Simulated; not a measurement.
# SrAg4As2, a composed functional: a self-consistent calculation at fixed positions

Program: an electronic-structure code (development build), plane waves with its own PAW datasets. The cell is a slab in vacuum. It was generated, and needn't be a real material.

## Input

Lengths are in Å, energies in eV and positions fractional. Keys for the starting density, mixing and convergence are left out.

```yaml
crystal:
  lattice:
    - [4.596159, 0.0, 0.0]
    - [2.31683, 3.982316, 0.0]
    - [0.0, 0.0, 20.782751]
  atoms:
    - { symbol: Sr, position: [0.828882, 0.910205, 0.098053] }
    - { symbol: Ag, position: [0.871358, 0.926624, 0.255709] }
    - { symbol: Ag, position: [0.541243, 0.622469, 0.320077] }
    - { symbol: Ag, position: [0.281156, 0.125903, 0.227001] }
    - { symbol: Ag, position: [0.239474, 0.261037, 0.379088] }
    - { symbol: As, position: [0.301987, 0.202956, 0.009628] }
    - { symbol: As, position: [0.557753, 0.570922, 0.181623] }
kpoints:
  mp_grid: { grid: [5, 5, 1], shift: [0.5, 0.0, 0.0] }
magnetization:
  spin_polarized: false
scf:
  occupations: { method: fermi_dirac }
  lower_state_search: "off"
hamiltonian:
  pseudopotentials: { kind: paw }
  xc: { exchange: pbe, correlation: lda }
basis:
  ecutwfc: 420
```

## Result

- Free energy: -43947.0588 eV per cell, -6278.1513 eV per atom (its zero depends on the PAW datasets)
- Energy extrapolated to zero smearing: -43946.9436 eV per cell
- Valence electrons: 116
- k-points at the start of the run: 13
- Spin: not polarised

Electrons near each atom are the smooth valence density's integral over a sphere (radii in Å: Sr 1.40, Ag 1.40, As 1.40). The spheres may overlap, only waves up to 11 Å⁻¹ are summed, and the values aren't ionic charges.

| Atom | Electrons |
|---|---|
| Sr 1 | 8.09 |
| Ag 2 | 18.17 |
| Ag 3 | 17.99 |
| Ag 4 | 18.28 |
| Ag 5 | 17.90 |
| As 6 | 13.73 |
| As 7 | 14.10 |

Long-wave Fourier components of the smooth valence density, as its integral over the cell times exp(-iG·r), in electrons:

| h k l | d, Å | Re | Im |
|---|---|---|---|
| 0 0 1 | 20.783 | 9.40 | -87.4 |
| 0 0 2 | 10.391 | -38.5 | 7.21 |
| 0 0 3 | 6.928 | 20.8 | 17.7 |
| 0 0 4 | 5.196 | 15.4 | -2.67 |
| 0 0 5 | 4.157 | 22.2 | -5.38 |
| 1 1 0 | 3.989 | -19.3 | -8.76 |
| 0 1 0 | 3.982 | 10.0 | -11.3 |
| 1 0 0 | 3.973 | -17.9 | -16.4 |
| 1 1 1 | 3.917 | -12.7 | 10.1 |
| 1 1 -1 | 3.917 | 6.46 | 0.67 |
| 0 1 1 | 3.911 | 10.4 | -8.64 |
| 0 1 -1 | 3.911 | 8.30 | 4.93 |
| 1 0 1 | 3.902 | -5.64 | 15.0 |
| 1 0 -1 | 3.902 | 2.84 | -11.8 |

This state isn't known to be the ground state.
